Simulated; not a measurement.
# Tl2Ta2S4, r2SCAN: a self-consistent calculation at fixed positions

Program: an electronic-structure code (development build), plane waves with its own PAW datasets. The cell is a known structure type with other elements put in, then strained and with its atoms displaced. It was generated, and needn't be a real material.

## Input

Lengths are in Å, energies in eV and positions fractional. Keys for the starting density, mixing and convergence are left out.

```yaml
crystal:
  lattice:
    - [0.002475, -0.002394, 6.218165]
    - [3.904249, -3.901229, 3.112138]
    - [3.901917, 3.901372, -3.109032]
  atoms:
    - { symbol: Tl, position: [0.25592, 0.996272, 0.006963] }
    - { symbol: Tl, position: [0.749134, 0.000686, 0.993618] }
    - { symbol: Ta, position: [0.757299, 0.495916, 0.501431] }
    - { symbol: Ta, position: [0.253266, 0.500153, 0.49794] }
    - { symbol: S, position: [0.661808, 0.499802, 0.825184] }
    - { symbol: S, position: [0.154114, 0.181296, 0.502321] }
    - { symbol: S, position: [0.343127, 0.497824, 0.181993] }
    - { symbol: S, position: [0.858276, 0.80799, 0.508032] }
kpoints:
  mp_grid: { grid: [4, 3, 3], shift: [0.0, 0.0, 0.0] }
magnetization:
  spin_polarized: false
scf:
  occupations: { method: fermi_dirac, width: 0.0308 }
  lower_state_search: "off"
hamiltonian:
  pseudopotentials: { kind: paw }
  xc: r2scan
basis:
  ecutwfc: 500
```

## Result

- Free energy: -46434.0372 eV per cell, -5804.2547 eV per atom (its zero depends on the PAW datasets)
- Energy extrapolated to zero smearing: -46434.0302 eV per cell
- Valence electrons: 76
- k-points at the start of the run: 19
- Spin: not polarised

Electrons near each atom are the smooth valence density's integral over a sphere (radii in Å: Tl 1.40, Ta 1.40, S 1.32). The spheres may overlap, only waves up to 11 Å⁻¹ are summed, and the values aren't ionic charges.

| Atom | Electrons |
|---|---|
| Tl 1 | 11.20 |
| Tl 2 | 11.20 |
| Ta 3 | 11.47 |
| Ta 4 | 11.48 |
| S 5 | 5.49 |
| S 6 | 5.55 |
| S 7 | 5.54 |
| S 8 | 5.58 |

Long-wave Fourier components of the smooth valence density, as its integral over the cell times exp(-iG·r), in electrons:

| h k l | d, Å | Re | Im |
|---|---|---|---|
| 0 0 1 | 5.518 | -5.10 | 0.14 |
| 0 1 0 | 5.518 | -5.55 | 0.00 |
| 1 1 0 | 4.866 | 0.11 | -0.01 |
| 1 1 -1 | 4.864 | 0.39 | 0.06 |
| 1 0 -1 | 4.862 | -0.16 | 0.06 |
| 1 0 0 | 4.860 | 0.34 | -0.14 |
| 0 1 1 | 3.903 | 28.0 | 0.41 |
| 0 1 -1 | 3.900 | 28.3 | 0.11 |
| 2 1 -1 | 3.109 | -16.7 | 1.01 |
| 1 2 0 | 3.045 | -8.42 | -0.16 |
| 1 1 1 | 3.044 | 7.57 | -0.28 |
| 1 2 -1 | 3.044 | 9.33 | 0.38 |
| 1 0 -2 | 3.043 | 9.30 | 0.24 |
| 1 1 -2 | 3.043 | -6.99 | -0.38 |

This state isn't known to be the ground state.
